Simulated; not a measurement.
# TeK2Cl6, PBE with spin-orbit coupling: a self-consistent calculation at fixed positions

Program: an electronic-structure code (development build), plane waves with its own PAW datasets. The cell matches entry 1010188 of the Crystallography Open Database, at 0.994 times its volume per atom.

## Input

Lengths are in Å, energies in eV and positions fractional. Keys for the starting density, mixing and convergence are left out.

```yaml
crystal:
  lattice:
    - [0.0, 7.155615, 0.0]
    - [7.155615, 0.0, 0.0]
    - [3.577808, 3.577808, -5.059828]
  atoms:
    - { symbol: Te, position: [0.0, 0.0, 0.0] }
    - { symbol: K, position: [0.25, 0.75, 0.5] }
    - { symbol: K, position: [0.75, 0.25, 0.5] }
    - { symbol: Cl, position: [0.25, 0.25, 0.5] }
    - { symbol: Cl, position: [0.75, 0.75, 0.5] }
    - { symbol: Cl, position: [0.251, 0.251, 0.0] }
    - { symbol: Cl, position: [0.251, 0.749, 0.0] }
    - { symbol: Cl, position: [0.749, 0.749, 0.0] }
    - { symbol: Cl, position: [0.749, 0.251, 0.0] }
kpoints:
  mp_grid: { grid: [3, 3, 4], shift: [0.0, 0.0, 0.5] }
magnetization:
  noncollinear: true
  spin_orbit: true
scf:
  occupations: { method: fermi_dirac, width: 0.0927 }
hamiltonian:
  pseudopotentials: { kind: paw_fr }
  xc: pbe
basis:
  ecutwfc: 420
```

## Result

- Free energy: -16546.4618 eV per cell, -1838.4958 eV per atom (its zero depends on the PAW datasets)
- Energy extrapolated to zero smearing: -16546.4618 eV per cell
- Valence electrons: 76
- k-points at the start of the run: 12
- Spin: spinor wavefunctions, with every site's spin moment under 0.01 μB

Electrons near each atom are the smooth valence density's integral over a sphere (radii in Å: Te 1.40, K 1.40, Cl 1.28). The spheres may overlap, only waves up to 11 Å⁻¹ are summed, and the values aren't ionic charges.

| Atom | Electrons |
|---|---|
| Te 1 | 13.88 |
| K 2 | 7.77 |
| K 3 | 7.77 |
| Cl 4 | 6.19 |
| Cl 5 | 6.19 |
| Cl 6 | 6.19 |
| Cl 7 | 6.19 |
| Cl 8 | 6.19 |
| Cl 9 | 6.19 |

Long-wave Fourier components of the smooth valence density, as its integral over the cell times exp(-iG·r), in electrons:

| h k l | d, Å | Re | Im |
|---|---|---|---|
| 0 1 0 | 5.843 | 13.1 | 0.00 |
| 0 1 1 | 5.843 | 13.1 | 0.00 |
| 1 0 0 | 5.843 | 13.1 | 0.00 |
| 1 0 1 | 5.843 | 13.1 | 0.00 |
| 0 0 1 | 5.060 | 9.79 | 0.00 |
| 1 -1 0 | 5.060 | 9.78 | 0.00 |
| 1 1 1 | 5.060 | 9.78 | 0.00 |
| 1 1 0 | 3.578 | 13.2 | 0.00 |
| 1 -1 1 | 3.578 | 13.2 | 0.00 |
| 1 -1 -1 | 3.578 | 13.2 | 0.00 |
| 1 1 2 | 3.578 | 13.2 | 0.00 |
| 0 2 1 | 3.578 | 13.2 | 0.00 |
| 2 0 1 | 3.578 | 13.2 | 0.00 |
| 0 1 -1 | 3.051 | 9.24 | 0.00 |

This state isn't known to be the ground state.
